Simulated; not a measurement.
# N2O2, a composed functional: a self-consistent calculation at fixed positions

Program: an electronic-structure code (development build), plane waves with its own PAW datasets. The cell is a known structure type with other elements put in, then strained and with its atoms displaced. It was generated, and needn't be a real material.

## Input

Lengths are in Å, energies in eV and positions fractional. Keys for the starting density, mixing and convergence are left out.

```yaml
crystal:
  lattice:
    - [1.303948, 2.176575, -0.092887]
    - [-1.368871, 2.214058, -0.050198]
    - [-0.069286, -0.134079, 4.388577]
  atoms:
    - { symbol: "N", position: [0.329045, 0.324117, 0.003548] }
    - { symbol: "N", position: [0.656445, 0.673936, 0.489925] }
    - { symbol: O, position: [0.318077, 0.337813, 0.380686] }
    - { symbol: O, position: [0.674654, 0.671065, 0.888286] }
kpoints:
  mp_grid: { grid: [5, 5, 3], shift: [0, 0, 0] }
magnetization:
  spin_polarized: false
scf:
  occupations: { method: gaussian, width: 0.021 }
hamiltonian:
  pseudopotentials: { kind: paw }
  xc:
    exchange: pbe
    correlation: pbe
    exx: [{ coeff: 0.391, omega: 0.513 }, { coeff: 0.1 }]
basis:
  ecutwfc: 420
```

## Result

The hybrid ran on the mesh above. Its free energy and density were then corrected to a 8×8×4 mesh, by adding the change that a PBE run showed between the two meshes.

- Free energy: -1878.0929 eV per cell, -469.5232 eV per atom (its zero depends on the PAW datasets)
- Valence electrons: 22
- k-points at the start of the run: 38
- Spin: not polarised

Electrons near each atom are the smooth valence density's integral over a sphere (radii in Å: N 1.02, O 0.95). The spheres may overlap, only waves up to 11 Å⁻¹ are summed, and the values aren't ionic charges.

| Atom | Electrons |
|---|---|
| N 1 | 4.97 |
| N 2 | 4.99 |
| O 3 | 5.83 |
| O 4 | 5.80 |

Long-wave Fourier components of the smooth valence density, as the integral over the cell of the density times exp(-iG·r), in electrons:

| h k l | d, Å | Re | Im |
|---|---|---|---|
| 0 0 1 | 4.380 | 0.18 | -0.50 |
| 0 1 0 | 2.312 | -5.71 | 0.17 |
| 1 0 0 | 2.251 | -5.46 | -0.08 |
| 1 1 0 | 2.191 | -6.17 | -0.17 |
| 0 0 2 | 2.190 | 5.12 | 6.54 |
| 1 0 -1 | 2.053 | 3.55 | 0.51 |
| 0 1 -1 | 2.049 | 3.46 | 0.04 |
| 0 1 1 | 2.041 | -3.30 | 0.51 |
| 1 1 -1 | 2.012 | -3.36 | -0.42 |
| 1 0 1 | 1.954 | -3.38 | 0.67 |
| 1 1 1 | 1.912 | 2.91 | -0.20 |
| 1 0 -2 | 1.619 | -1.43 | 1.90 |
| 1 1 -2 | 1.601 | -1.76 | 2.19 |
| 0 1 -2 | 1.594 | -1.06 | 2.09 |

This state isn't known to be the ground state.
